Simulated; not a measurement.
# Os4S8, r2SCAN: a self-consistent calculation at fixed positions

Program: an electronic-structure code (development build), plane waves with its own PAW datasets. The cell matches entry 9008419 of the Crystallography Open Database, at 0.969 times its volume per atom.

## Input

Lengths are in Å, energies in eV and positions fractional. Keys for the starting density, mixing and convergence are left out.

```yaml
crystal:
  lattice:
    - [5.56042361, 0.0, 0.0]
    - [0.0, 5.56042361, 0.0]
    - [0.0, 0.0, 5.56042361]
  atoms:
    - { symbol: Os, position: [0.0, 0.0, 0.0] }
    - { symbol: Os, position: [0.5, 0.0, 0.5] }
    - { symbol: Os, position: [0.5, 0.5, 0.0] }
    - { symbol: Os, position: [0.0, 0.5, 0.5] }
    - { symbol: S, position: [0.38616, 0.38616, 0.38616] }
    - { symbol: S, position: [0.11384, 0.61384, 0.88616] }
    - { symbol: S, position: [0.88616, 0.11384, 0.61384] }
    - { symbol: S, position: [0.61384, 0.88616, 0.11384] }
    - { symbol: S, position: [0.61384, 0.61384, 0.61384] }
    - { symbol: S, position: [0.88616, 0.38616, 0.11384] }
    - { symbol: S, position: [0.11384, 0.88616, 0.38616] }
    - { symbol: S, position: [0.38616, 0.11384, 0.88616] }
kpoints:
  mp_grid: { grid: [3, 3, 3], shift: [0.5, 0.5, 0.5] }
magnetization:
  spin_polarized: false
scf:
  occupations: { method: fermi_dirac }
  lower_state_search: "off"
hamiltonian:
  pseudopotentials: { kind: paw }
  xc: r2scan
basis:
  ecutwfc: 500
```

## Result

- Free energy: -52842.8034 eV per cell, -4403.5669 eV per atom (its zero depends on the PAW datasets)
- Energy extrapolated to zero smearing: -52842.8028 eV per cell
- Valence electrons: 112
- k-points at the start of the run: 4
- Spin: not polarised

Electrons near each atom are the smooth valence density's integral over a sphere (radii in Å: Os 1.40, S 1.32). The spheres may overlap, only waves up to 11 Å⁻¹ are summed, and the values aren't ionic charges.

| Atom | Electrons |
|---|---|
| Os 1 | 15.42 |
| Os 2 | 15.42 |
| Os 3 | 15.42 |
| Os 4 | 15.42 |
| S 5 | 5.82 |
| S 6 | 5.82 |
| S 7 | 5.82 |
| S 8 | 5.82 |
| S 9 | 5.82 |
| S 10 | 5.82 |
| S 11 | 5.82 |
| S 12 | 5.82 |

Long-wave Fourier components of the smooth valence density, as its integral over the cell times exp(-iG·r), in electrons:

| h k l | d, Å | Re | Im |
|---|---|---|---|
| 1 1 1 | 3.210 | 29.3 | 0.00 |
| 1 1 -1 | 3.210 | 29.3 | 0.00 |
| 1 -1 1 | 3.210 | 29.3 | 0.00 |
| 1 -1 -1 | 3.210 | 29.3 | 0.00 |
| 0 0 2 | 2.780 | 36.2 | 0.00 |
| 0 2 0 | 2.780 | 36.2 | 0.00 |
| 2 0 0 | 2.780 | 36.2 | 0.00 |
| 0 2 1 | 2.487 | 8.87 | 0.00 |
| 0 2 -1 | 2.487 | -8.87 | 0.00 |
| 1 0 2 | 2.487 | 8.87 | 0.00 |
| 1 0 -2 | 2.487 | -8.87 | 0.00 |
| 2 1 0 | 2.487 | 8.87 | 0.00 |
| 2 -1 0 | 2.487 | -8.87 | 0.00 |
| 1 1 2 | 2.270 | -5.31 | 0.00 |

This state isn't known to be the ground state.
